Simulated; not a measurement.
# Cr6Ir2, PBE: a self-consistent calculation at fixed positions

Program: an electronic-structure code (development build), plane waves with its own PAW datasets. The cell is strained, with displaced atoms. It was generated, and needn't be a real material.

## Input

Lengths are in Å, energies in eV and positions fractional. Keys for the starting density, mixing and convergence are left out.

```yaml
crystal:
  lattice:
    - [4.726992, 0.047628, 0.129053]
    - [0.047628, 4.629889, 0.05302]
    - [0.129053, 0.05302, 4.899144]
  atoms:
    - { symbol: Cr, position: [0.247609, 0.000508, 0.504319] }
    - { symbol: Cr, position: [0.501905, 0.748692, 0.003069] }
    - { symbol: Cr, position: [0.742838, 0.00542, 0.495842] }
    - { symbol: Cr, position: [0.475678, 0.258686, 0.010307] }
    - { symbol: Cr, position: [0.007904, 0.485119, 0.746967] }
    - { symbol: Cr, position: [0.99646, 0.500871, 0.246896] }
    - { symbol: Ir, position: [0.011217, 0.002618, 0.98641] }
    - { symbol: Ir, position: [0.508791, 0.493008, 0.501367] }
kpoints:
  mp_grid: { grid: [4, 4, 4], shift: [0.0, 0.5, 0.0] }
magnetization:
  spin_polarized: false
scf:
  occupations: { method: fermi_dirac }
  lower_state_search: "off"
hamiltonian:
  pseudopotentials: { kind: paw }
  xc: pbe
basis:
  ecutwfc: 420
```

## Result

- Free energy: -44137.0064 eV per cell, -5517.1258 eV per atom (its zero depends on the PAW datasets)
- Energy extrapolated to zero smearing: -44136.7917 eV per cell
- Valence electrons: 118
- k-points at the start of the run: 32
- Spin: not polarised

Electrons near each atom are the smooth valence density's integral over a sphere (radii in Å: Cr 1.40, Ir 1.40). The spheres may overlap, only waves up to 11 Å⁻¹ are summed, and the values aren't ionic charges.

| Atom | Electrons |
|---|---|
| Cr 1 | 13.72 |
| Cr 2 | 13.70 |
| Cr 3 | 13.70 |
| Cr 4 | 13.76 |
| Cr 5 | 13.70 |
| Cr 6 | 13.65 |
| Ir 7 | 16.20 |
| Ir 8 | 16.20 |

Long-wave Fourier components of the smooth valence density, as its integral over the cell times exp(-iG·r), in electrons:

| h k l | d, Å | Re | Im |
|---|---|---|---|
| 0 0 1 | 4.893 | -0.07 | 0.30 |
| 1 0 0 | 4.721 | -0.24 | -2.19 |
| 0 1 0 | 4.628 | -0.69 | -2.26 |
| 1 0 1 | 3.492 | 3.68 | -1.11 |
| 0 1 1 | 3.399 | 1.74 | 1.69 |
| 1 1 0 | 3.338 | 0.72 | -1.74 |
| 0 1 -1 | 3.327 | 0.51 | -0.20 |
| 1 0 -1 | 3.311 | 0.87 | -4.44 |
| 1 -1 0 | 3.273 | 3.32 | -0.32 |
| 1 1 1 | 2.828 | 0.23 | 0.19 |
| 1 -1 1 | 2.748 | 1.17 | 1.45 |
| 1 -1 -1 | 2.694 | 3.85 | -0.22 |
| 1 1 -1 | 2.692 | -2.10 | -1.62 |
| 0 0 2 | 2.446 | 31.6 | -0.79 |

This state isn't known to be the ground state.
